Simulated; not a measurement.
# TlS2Cr, r2SCAN: a self-consistent calculation at fixed positions

Program: an electronic-structure code (development build), plane waves with its own PAW datasets. The cell is strained, with displaced atoms. It was generated, and needn't be a real material.

## Input

Lengths are in Å, energies in eV and positions fractional. Keys for the starting density, mixing and convergence are left out.

```yaml
crystal:
  lattice:
    - [3.643916, 0.000528, -0.005021]
    - [-1.821501, 3.167004, 0.005649]
    - [-1.832175, 1.062974, 7.547358]
  atoms:
    - { symbol: Tl, position: [0.208965, 0.869563, 0.443651] }
    - { symbol: S, position: [0.446058, 0.725806, 0.110788] }
    - { symbol: Cr, position: [0.029582, 0.005359, 0.038496] }
    - { symbol: S, position: [0.668712, 0.386607, 0.81779] }
kpoints:
  mp_grid: { grid: [6, 6, 3], shift: [0.0, 0.0, 0.5] }
magnetization:
  spin_polarized: true
scf:
  occupations: { method: gaussian, width: 0.0632 }
hamiltonian:
  pseudopotentials: { kind: paw }
  xc: r2scan
basis:
  ecutwfc: 500
```

## Result

- Free energy: -16653.6065 eV per cell, -4163.4016 eV per atom (its zero depends on the PAW datasets)
- Energy extrapolated to zero smearing: -16653.6044 eV per cell
- Valence electrons: 39
- k-points at the start of the run: 56
- Spin: collinear
- Total spin moment of the cell: about 2.8 μB

Electrons near each atom are the smooth valence density's integral over a sphere (radii in Å: Tl 1.40, S 1.32, Cr 1.40). The spheres may overlap, only waves up to 11 Å⁻¹ are summed, and the values aren't ionic charges. The spin moments are the program's own, from other spheres that don't overlap.

| Atom | Electrons | Spin moment, μB |
|---|---|---|
| Tl 1 | 11.18 | 0.05 |
| S 2 | 5.83 | -0.08 |
| Cr 3 | 13.83 | 2.33 |
| S 4 | 5.17 | -0.20 |

Long-wave Fourier components of the smooth valence density, as the integral over the cell of the density times exp(-iG·r), in electrons:

| h k l | d, Å | Re | Im |
|---|---|---|---|
| 0 0 1 | 7.544 | 8.01 | -5.58 |
| 0 0 2 | 3.772 | 14.0 | -0.23 |
| 0 1 0 | 3.136 | 12.0 | 5.98 |
| 1 -1 -1 | 3.129 | 10.3 | 6.47 |
| 1 0 0 | 3.128 | 7.23 | -7.23 |
| 0 1 1 | 3.052 | 8.60 | -9.32 |
| 1 0 -1 | 3.044 | 10.3 | 7.33 |
| 1 -1 0 | 3.039 | 4.59 | -7.31 |
| 1 -1 -2 | 2.762 | -1.30 | 2.76 |
| 0 1 -1 | 2.761 | -0.75 | 1.47 |
| 1 0 1 | 2.756 | 0.13 | 2.17 |
| 0 1 2 | 2.597 | 11.4 | 1.97 |
| 1 0 -2 | 2.592 | 7.67 | -5.04 |
| 1 -1 1 | 2.586 | 11.5 | 3.04 |

This state isn't known to be the ground state.
